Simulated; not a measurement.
# Ba2Si2, r2SCAN: a self-consistent calculation at fixed positions

Program: an electronic-structure code (development build), plane waves with its own PAW datasets. The cell matches entry 2311051 of the Crystallography Open Database, at 0.980 times its volume per atom.

## Input

Lengths are in Å, energies in eV and positions fractional. Keys for the starting density, mixing and convergence are left out.

```yaml
crystal:
  lattice:
    - [4.993762, 0.0, 0.0]
    - [2.496881, -5.923885, 0.0]
    - [0.0, 0.0, -4.10287]
  atoms:
    - { symbol: Ba, position: [0.14, 0.72, 0.75] }
    - { symbol: Ba, position: [0.86, 0.28, 0.25] }
    - { symbol: Si, position: [0.438, 0.124, 0.75] }
    - { symbol: Si, position: [0.562, 0.876, 0.25] }
kpoints:
  mp_grid: { grid: [4, 3, 5], shift: [0.0, 0.0, 0.0] }
magnetization:
  spin_polarized: false
scf:
  occupations: { method: fermi_dirac }
  lower_state_search: "off"
hamiltonian:
  pseudopotentials: { kind: paw }
  xc: r2scan
basis:
  ecutwfc: 500
```

## Result

- Free energy: -13209.1277 eV per cell, -3302.2819 eV per atom (its zero depends on the PAW datasets)
- Energy extrapolated to zero smearing: -13209.1073 eV per cell
- Valence electrons: 28
- k-points at the start of the run: 21
- Spin: not polarised

Electrons near each atom are the smooth valence density's integral over a sphere (radii in Å: Ba 1.40, Si 1.40). The spheres may overlap, only waves up to 11 Å⁻¹ are summed, and the values aren't ionic charges.

| Atom | Electrons |
|---|---|
| Ba 1 | 7.41 |
| Ba 2 | 7.41 |
| Si 3 | 3.25 |
| Si 4 | 3.25 |

Long-wave Fourier components of the smooth valence density, as its integral over the cell times exp(-iG·r), in electrons:

| h k l | d, Å | Re | Im |
|---|---|---|---|
| 0 1 0 | 5.924 | 1.67 | 0.00 |
| 1 0 0 | 4.602 | 3.20 | 0.00 |
| 1 1 0 | 4.602 | 3.20 | 0.00 |
| 0 1 1 | 3.373 | -5.81 | 0.00 |
| 0 1 -1 | 3.373 | 5.81 | 0.00 |
| 1 2 0 | 3.098 | -7.18 | 0.00 |
| 1 -1 0 | 3.098 | -7.18 | 0.00 |
| 1 0 1 | 3.062 | 6.47 | 0.00 |
| 1 0 -1 | 3.062 | -6.47 | 0.00 |
| 1 1 1 | 3.062 | -6.47 | 0.00 |
| 1 1 -1 | 3.062 | 6.47 | 0.00 |
| 0 2 0 | 2.962 | -6.48 | 0.00 |
| 2 1 0 | 2.497 | 5.13 | 0.00 |
| 1 2 1 | 2.472 | -2.83 | 0.00 |

This state isn't known to be the ground state.
